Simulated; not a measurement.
# Ag8Gd8, r2SCAN: a self-consistent calculation at fixed positions

Program: an electronic-structure code (development build), plane waves with its own PAW datasets. The cell is a slab in vacuum. It was generated, and needn't be a real material.

## Input

Lengths are in Å, energies in eV and positions fractional. Keys for the starting density, mixing and convergence are left out.

```yaml
crystal:
  lattice:
    - [4.866803, 0.0, 0.0]
    - [2.393323, -4.376207, 0.0]
    - [0.0, 0.0, 33.00211205]
  atoms:
    - { symbol: Ag, position: [0.904027, 0.895056, 0.25755927] }
    - { symbol: Ag, position: [0.597323, 0.56804, 0.32327678] }
    - { symbol: Ag, position: [0.244314, 0.239497, 0.3890823] }
    - { symbol: Ag, position: [0.877414, 0.958325, 0.45523814] }
    - { symbol: Ag, position: [0.479896, 0.624194, 0.51330572] }
    - { symbol: Ag, position: [0.204651, 0.310684, 0.57871515] }
    - { symbol: Ag, position: [0.872093, 0.930874, 0.64239144] }
    - { symbol: Ag, position: [0.489941, 0.649416, 0.69660105] }
    - { symbol: Gd, position: [0.211693, 0.211823, 0.29493659] }
    - { symbol: Gd, position: [0.882671, 0.971609, 0.35925896] }
    - { symbol: Gd, position: [0.529844, 0.619981, 0.41809848] }
    - { symbol: Gd, position: [0.247668, 0.29174, 0.47534483] }
    - { symbol: Gd, position: [0.896373, 0.934171, 0.55190478] }
    - { symbol: Gd, position: [0.517453, 0.606357, 0.60463475] }
    - { symbol: Gd, position: [0.174483, 0.304779, 0.6713865] }
    - { symbol: Gd, position: [0.82454, 0.970765, 0.74244073] }
kpoints:
  mp_grid: { grid: [4, 4, 1], shift: [0.5, 0.0, 0.0] }
magnetization:
  spin_polarized: false
scf:
  occupations: { method: fermi_dirac }
hamiltonian:
  pseudopotentials: { kind: paw }
  xc: r2scan
efield:
  axis: 3
  dipole_correction: true
  amplitude: 0.0
basis:
  ecutwfc: 500
```

## Result

- Free energy: -135537.8994 eV per cell, -8471.1187 eV per atom (its zero depends on the PAW datasets)
- Energy extrapolated to zero smearing: -135537.4182 eV per cell
- Valence electrons: 296
- k-points at the start of the run: 8
- Spin: not polarised

Electrons near each atom are the smooth valence density's integral over a sphere (radii in Å: Ag 1.40, Gd 1.40). The spheres may overlap, only waves up to 11 Å⁻¹ are summed, and the values aren't ionic charges.

| Atom | Electrons |
|---|---|
| Ag 1 | 18.02 |
| Ag 2 | 18.20 |
| Ag 3 | 18.32 |
| Ag 4 | 18.26 |
| Ag 5 | 18.25 |
| Ag 6 | 18.29 |
| Ag 7 | 18.23 |
| Ag 8 | 18.19 |
| Gd 9 | 15.89 |
| Gd 10 | 15.96 |
| Gd 11 | 15.96 |
| Gd 12 | 15.99 |
| Gd 13 | 15.96 |
| Gd 14 | 15.99 |
| Gd 15 | 15.92 |
| Gd 16 | 15.77 |

Long-wave Fourier components of the smooth valence density, as its integral over the cell times exp(-iG·r), in electrons:

| h k l | d, Å | Re | Im |
|---|---|---|---|
| 0 0 1 | 33.002 | -186 | -2.36 |
| 0 0 2 | 16.501 | -2.03 | -0.59 |
| 0 0 3 | 11.001 | 59.0 | 3.14 |
| 0 0 4 | 8.251 | -1.54 | 1.71 |
| 0 0 5 | 6.600 | -25.0 | -7.96 |
| 0 0 6 | 5.500 | -6.69 | 5.47 |
| 0 0 7 | 4.715 | 20.7 | 1.14 |
| 0 1 0 | 4.376 | 15.7 | 9.16 |
| 0 1 1 | 4.338 | -9.16 | -7.72 |
| 0 1 -1 | 4.338 | 12.5 | 6.49 |
| 1 0 0 | 4.270 | 5.50 | 0.96 |
| 1 1 0 | 4.237 | 14.6 | 18.0 |
| 1 0 1 | 4.235 | 3.21 | 2.83 |
| 1 0 -1 | 4.235 | 6.88 | 18.4 |

This state isn't known to be the ground state.
